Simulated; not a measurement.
# PS3, r2SCAN: a self-consistent calculation at fixed positions

Program: an electronic-structure code (development build), plane waves with its own PAW datasets. The system is an isolated atom, molecule or cluster in a periodic box.

## Input

Lengths are in Å, energies in eV and positions fractional. Keys for the starting density, mixing and convergence are left out.

```yaml
crystal:
  lattice:
    - [12.131343, 0.0, 0.0]
    - [0.0, 12.131343, 0.0]
    - [0.0, 0.0, 12.131343]
  atoms:
    - { symbol: P, position: [0.5, 0.5, 0.5] }
    - { symbol: S, position: [0.5, 0.634240169, 0.583383153] }
    - { symbol: S, position: [0.5, 0.365759831, 0.583383153] }
    - { symbol: S, position: [0.375931369, 0.5, 0.382163392] }
kpoints:
  mp_grid: { grid: [1, 1, 1], shift: [0.0, 0.0, 0.0] }
magnetization:
  spin_polarized: false
scf:
  occupations: { method: gaussian, width: 0.0148 }
  lower_state_search: "off"
hamiltonian:
  pseudopotentials: { kind: paw }
  xc: r2scan
basis:
  ecutwfc: 500
```

## Result

- Free energy: -3474.6969 eV per cell, -868.6742 eV per atom (its zero depends on the PAW datasets)
- Energy extrapolated to zero smearing: -3474.6927 eV per cell
- Valence electrons: 23
- k-points at the start of the run: 1
- Spin: not polarised

Electrons near each atom are the smooth valence density's integral over a sphere (radii in Å: P 1.39, S 1.32). The spheres may overlap, only waves up to 11 Å⁻¹ are summed, and the values aren't ionic charges.

| Atom | Electrons |
|---|---|
| P 1 | 5.49 |
| S 2 | 5.38 |
| S 3 | 5.38 |
| S 4 | 5.17 |

Long-wave Fourier components of the smooth valence density, as its integral over the cell times exp(-iG·r), in electrons:

| h k l | d, Å | Re | Im |
|---|---|---|---|
| 0 0 1 | 12.131 | -18.7 | 1.85 |
| 0 1 0 | 12.131 | -17.9 | 0.00 |
| 1 0 0 | 12.131 | -20.1 | -4.03 |
| 0 1 1 | 8.578 | 14.5 | 0.00 |
| 0 1 -1 | 8.578 | 14.5 | 0.00 |
| 1 0 1 | 8.578 | 13.9 | 0.07 |
| 1 0 -1 | 8.578 | 19.1 | 5.62 |
| 1 1 0 | 8.578 | 15.4 | 3.84 |
| 1 -1 0 | 8.578 | 15.4 | 3.84 |
| 1 1 1 | 7.004 | -10.1 | -1.75 |
| 1 1 -1 | 7.004 | -15.1 | -3.68 |
| 1 -1 1 | 7.004 | -10.1 | -1.75 |
| 1 -1 -1 | 7.004 | -15.1 | -3.68 |
| 0 0 2 | 6.066 | 9.08 | -3.63 |

This state isn't known to be the ground state.
